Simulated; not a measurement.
# N4P4Fe4, a composed functional: a self-consistent calculation at fixed positions

Program: an electronic-structure code (development build), plane waves with its own PAW datasets. The cell is a known structure type with other elements put in, at an estimated volume. It was generated, and needn't be a real material.

## Input

Lengths are in Å, energies in eV and positions fractional. Keys for the starting density, mixing and convergence are left out.

```yaml
crystal:
  lattice:
    - [5.667543, 0.0, 0.0]
    - [0.0, 5.667543, 0.0]
    - [0.0, 0.0, 5.667543]
  atoms:
    - { symbol: "N", position: [0.0, 0.0, 0.0] }
    - { symbol: "N", position: [0.5, 0.0, 0.5] }
    - { symbol: "N", position: [0.5, 0.5, 0.0] }
    - { symbol: "N", position: [0.0, 0.5, 0.5] }
    - { symbol: P, position: [0.374, 0.374, 0.374] }
    - { symbol: P, position: [0.126, 0.626, 0.874] }
    - { symbol: P, position: [0.874, 0.126, 0.626] }
    - { symbol: P, position: [0.626, 0.874, 0.126] }
    - { symbol: Fe, position: [0.62, 0.62, 0.62] }
    - { symbol: Fe, position: [0.88, 0.38, 0.12] }
    - { symbol: Fe, position: [0.12, 0.88, 0.38] }
    - { symbol: Fe, position: [0.38, 0.12, 0.88] }
kpoints:
  mp_grid: { grid: [3, 3, 3], shift: [0.5, 0.5, 0.5] }
magnetization:
  spin_polarized: false
scf:
  occupations: { method: fermi_dirac }
  lower_state_search: "off"
hamiltonian:
  pseudopotentials: { kind: paw }
  xc: { exchange: slater, correlation: lda }
basis:
  ecutwfc: 420
```

## Result

- Free energy: -22059.4602 eV per cell, -1838.2883 eV per atom (its zero depends on the PAW datasets)
- Energy extrapolated to zero smearing: -22059.0684 eV per cell
- Valence electrons: 104
- k-points at the start of the run: 4
- Spin: not polarised

Electrons near each atom are the smooth valence density's integral over a sphere (radii in Å: N 1.02, P 1.39, Fe 1.40). The spheres may overlap, only waves up to 11 Å⁻¹ are summed, and the values aren't ionic charges.

| Atom | Electrons |
|---|---|
| N 1 | 4.44 |
| N 2 | 4.44 |
| N 3 | 4.44 |
| N 4 | 4.44 |
| P 5 | 4.03 |
| P 6 | 4.03 |
| P 7 | 4.03 |
| P 8 | 4.03 |
| Fe 9 | 15.18 |
| Fe 10 | 15.18 |
| Fe 11 | 15.18 |
| Fe 12 | 15.18 |

Long-wave Fourier components of the smooth valence density, as its integral over the cell times exp(-iG·r), in electrons:

| h k l | d, Å | Re | Im |
|---|---|---|---|
| 0 1 1 | 4.008 | 0.00 | -20.6 |
| 0 1 -1 | 4.008 | 0.00 | -20.6 |
| 1 0 1 | 4.008 | 0.00 | -20.6 |
| 1 0 -1 | 4.008 | 0.00 | 20.6 |
| 1 1 0 | 4.008 | 0.00 | -20.6 |
| 1 -1 0 | 4.008 | 0.00 | -20.6 |
| 1 1 1 | 3.272 | -7.33 | -12.3 |
| 1 1 -1 | 3.272 | -7.33 | 12.3 |
| 1 -1 1 | 3.272 | -7.33 | 12.3 |
| 1 -1 -1 | 3.272 | -7.33 | -12.3 |
| 0 0 2 | 2.834 | 15.5 | 0.00 |
| 0 2 0 | 2.834 | 15.5 | 0.00 |
| 2 0 0 | 2.834 | 15.5 | 0.00 |
| 0 1 2 | 2.535 | 0.00 | 27.0 |

This state isn't known to be the ground state.
